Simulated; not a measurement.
# PS, r2SCAN: a self-consistent calculation at fixed positions

Program: an electronic-structure code (development build), plane waves with its own PAW datasets. The cell is a known structure type with other elements put in, at an estimated volume. It was generated, and needn't be a real material.

## Input

Lengths are in Å, energies in eV and positions fractional. Keys for the starting density, mixing and convergence are left out.

```yaml
crystal:
  lattice:
    - [0.0, 2.71165, 2.71165]
    - [2.71165, 0.0, 2.71165]
    - [2.71165, 2.71165, 0.0]
  atoms:
    - { symbol: P, position: [0.0, 0.0, 0.0] }
    - { symbol: S, position: [0.5, 0.5, 0.5] }
kpoints:
  mp_grid: { grid: [6, 6, 6], shift: [0.0, 0.0, 0.0] }
magnetization:
  spin_polarized: false
scf:
  occupations: { method: methfessel_paxton, width: 0.0131 }
  lower_state_search: "off"
hamiltonian:
  pseudopotentials: { kind: paw }
  xc: r2scan
basis:
  ecutwfc: 500
```

## Result

- Free energy: -1663.6926 eV per cell, -831.8463 eV per atom (its zero depends on the PAW datasets)
- Energy extrapolated to zero smearing: -1663.6926 eV per cell
- Valence electrons: 11
- k-points at the start of the run: 16
- Spin: not polarised

Electrons near each atom are the smooth valence density's integral over a sphere (radii in Å: P 1.39, S 1.32). The spheres may overlap, only waves up to 11 Å⁻¹ are summed, and the values aren't ionic charges.

| Atom | Electrons |
|---|---|
| P 1 | 3.97 |
| S 2 | 5.06 |

Long-wave Fourier components of the smooth valence density, as its integral over the cell times exp(-iG·r), in electrons:

| h k l | d, Å | Re | Im |
|---|---|---|---|
| 0 0 1 | 3.131 | -0.91 | 0.00 |
| 0 1 0 | 3.131 | -0.91 | 0.00 |
| 1 0 0 | 3.131 | -0.91 | 0.00 |
| 1 1 1 | 3.131 | -0.91 | 0.00 |
| 0 1 1 | 2.712 | 3.34 | 0.00 |
| 1 0 1 | 2.712 | 3.34 | 0.00 |
| 1 1 0 | 2.712 | 3.34 | 0.00 |
| 1 2 1 | 1.917 | 0.78 | 0.00 |
| 2 1 1 | 1.917 | 0.78 | 0.00 |
| 0 1 -1 | 1.917 | 0.78 | 0.00 |
| 1 0 -1 | 1.917 | 0.78 | 0.00 |
| 1 1 2 | 1.917 | 0.78 | 0.00 |
| 1 -1 0 | 1.917 | 0.78 | 0.00 |
| 0 1 2 | 1.635 | -0.22 | 0.00 |

This state isn't known to be the ground state.
